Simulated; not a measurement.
# Ni2Si2Ce2, PBE: a self-consistent calculation at fixed positions

Program: an electronic-structure code (development build), plane waves with its own PAW datasets. The cell is a known structure type with other elements put in, then strained and with its atoms displaced. It was generated, and needn't be a real material.

## Input

Lengths are in Å, energies in eV and positions fractional. Keys for the starting density, mixing and convergence are left out.

```yaml
crystal:
  lattice:
    - [4.198932, -0.005128, -0.007048]
    - [-0.005128, 4.191245, -0.104459]
    - [-0.011603, -0.171969, 6.856246]
  atoms:
    - { symbol: Ni, position: [0.995602, 0.998465, 0.001007] }
    - { symbol: Ni, position: [0.496783, 0.500722, 0.99151] }
    - { symbol: Si, position: [0.998637, 0.509133, 0.824414] }
    - { symbol: Si, position: [0.494393, 0.002502, 0.167594] }
    - { symbol: Ce, position: [0.000852, 0.507083, 0.329803] }
    - { symbol: Ce, position: [0.484668, 0.999296, 0.673286] }
kpoints:
  mp_grid: { grid: [4, 4, 3], shift: [0.0, 0.0, 0.0] }
magnetization:
  spin_polarized: true
scf:
  occupations: { method: fermi_dirac }
hamiltonian:
  pseudopotentials: { kind: paw }
  xc: pbe
basis:
  ecutwfc: 420
```

## Result

- Free energy: -26106.2508 eV per cell, -4351.0418 eV per atom (its zero depends on the PAW datasets)
- Energy extrapolated to zero smearing: -26106.0404 eV per cell
- Valence electrons: 68
- k-points at the start of the run: 26
- Spin: collinear
- Total spin moment of the cell: about 2.0 μB

Electrons near each atom are the smooth valence density's integral over a sphere (radii in Å: Ni 1.38, Si 1.40, Ce 1.40). The spheres may overlap, only waves up to 11 Å⁻¹ are summed, and the values aren't ionic charges. The spin moments are the program's own, from other spheres that don't overlap.

| Atom | Electrons | Spin moment, μB |
|---|---|---|
| Ni 1 | 17.83 | 0.01 |
| Ni 2 | 17.83 | 0.01 |
| Si 3 | 3.49 | -0.01 |
| Si 4 | 3.47 | -0.01 |
| Ce 5 | 9.32 | 0.82 |
| Ce 6 | 9.33 | 0.78 |

Long-wave Fourier components of the smooth valence density, as its integral over the cell times exp(-iG·r), in electrons:

| h k l | d, Å | Re | Im |
|---|---|---|---|
| 0 0 1 | 6.850 | 27.8 | 0.97 |
| 1 0 0 | 4.199 | 0.03 | -0.67 |
| 0 1 0 | 4.187 | 0.01 | 0.64 |
| 0 1 -1 | 3.655 | 0.11 | -6.65 |
| 1 0 -1 | 3.585 | -0.61 | 8.74 |
| 1 0 1 | 3.574 | 0.27 | -7.98 |
| 0 1 1 | 3.496 | 0.28 | 6.56 |
| 0 0 2 | 3.425 | 20.6 | 1.39 |
| 1 -1 0 | 2.969 | 16.1 | -0.13 |
| 1 1 0 | 2.961 | 16.2 | 0.53 |
| 1 -1 1 | 2.757 | 29.2 | 1.32 |
| 1 1 -1 | 2.756 | 28.5 | 0.22 |
| 0 1 -2 | 2.719 | 0.19 | 9.10 |
| 1 -1 -1 | 2.692 | 28.4 | 0.16 |

This state isn't known to be the ground state. An open f shell has many self-consistent states, and a run often ends in a higher one.
